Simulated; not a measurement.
# La6Se8, r2SCAN: a self-consistent calculation at fixed positions

Program: an electronic-structure code (development build), plane waves with its own PAW datasets. The cell is a known structure type with other elements put in, then strained and with its atoms displaced. It was generated, and needn't be a real material.

## Input

Lengths are in Å, energies in eV and positions fractional. Keys for the starting density, mixing and convergence are left out.

```yaml
crystal:
  lattice:
    - [-4.504247, 4.547279, 4.521684]
    - [4.47236, -4.568709, 4.511226]
    - [4.414631, 4.479093, -4.543113]
  atoms:
    - { symbol: La, position: [0.230561, 0.614027, 0.379788] }
    - { symbol: La, position: [0.362788, 0.252493, 0.621951] }
    - { symbol: La, position: [0.759147, 0.874292, 0.121243] }
    - { symbol: La, position: [0.131565, 0.757061, 0.88586] }
    - { symbol: La, position: [0.614579, 0.373038, 0.25428] }
    - { symbol: La, position: [0.874649, 0.140279, 0.767367] }
    - { symbol: Se, position: [0.16409, 0.144962, 0.14517] }
    - { symbol: Se, position: [0.86002, 0.480147, 0.012167] }
    - { symbol: Se, position: [0.494551, 0.992803, 0.325525] }
    - { symbol: Se, position: [0.021507, 0.871403, 0.516821] }
    - { symbol: Se, position: [0.346335, 0.50135, 0.983007] }
    - { symbol: Se, position: [0.648422, 0.672512, 0.653327] }
    - { symbol: Se, position: [0.991242, 0.348771, 0.495738] }
    - { symbol: Se, position: [0.507532, 0.000231, 0.841858] }
kpoints:
  mp_grid: { grid: [3, 3, 3], shift: [0.0, 0.0, 0.0] }
magnetization:
  spin_polarized: false
scf:
  occupations: { method: gaussian, width: 0.0251 }
  lower_state_search: "off"
hamiltonian:
  pseudopotentials: { kind: paw }
  xc: r2scan
basis:
  ecutwfc: 500
```

## Result

- Free energy: -81444.2362 eV per cell, -5817.4454 eV per atom (its zero depends on the PAW datasets)
- Energy extrapolated to zero smearing: -81444.2341 eV per cell
- Valence electrons: 194
- k-points at the start of the run: 14
- Spin: not polarised

Electrons near each atom are the smooth valence density's integral over a sphere (radii in Å: La 1.40, Se 1.40). The spheres may overlap, only waves up to 11 Å⁻¹ are summed, and the values aren't ionic charges.

| Atom | Electrons |
|---|---|
| La 1 | 8.20 |
| La 2 | 8.19 |
| La 3 | 8.18 |
| La 4 | 8.20 |
| La 5 | 8.18 |
| La 6 | 8.24 |
| Se 7 | 15.25 |
| Se 8 | 15.27 |
| Se 9 | 15.16 |
| Se 10 | 15.19 |
| Se 11 | 15.20 |
| Se 12 | 15.20 |
| Se 13 | 15.22 |
| Se 14 | 15.20 |

Long-wave Fourier components of the smooth valence density, as its integral over the cell times exp(-iG·r), in electrons:

| h k l | d, Å | Re | Im |
|---|---|---|---|
| 0 1 -1 | 6.400 | 2.25 | -1.93 |
| 1 -1 0 | 6.396 | -3.06 | 2.77 |
| 1 0 0 | 6.369 | 1.02 | -3.59 |
| 1 0 -1 | 6.357 | -1.02 | 0.91 |
| 0 1 0 | 6.312 | 3.15 | -2.02 |
| 0 0 1 | 6.269 | 2.77 | 1.04 |
| 1 1 -1 | 4.516 | 0.60 | -0.56 |
| 1 -1 1 | 4.513 | -7.29 | 3.81 |
| 1 -1 -1 | 4.443 | 2.45 | -2.39 |
| 1 -2 1 | 3.702 | 23.8 | 5.74 |
| 2 -1 0 | 3.699 | 11.9 | -13.4 |
| 2 0 -1 | 3.692 | -22.5 | 11.6 |
| 0 2 -1 | 3.686 | 21.6 | -3.84 |
| 1 1 -2 | 3.679 | 31.3 | 0.66 |

This state isn't known to be the ground state.
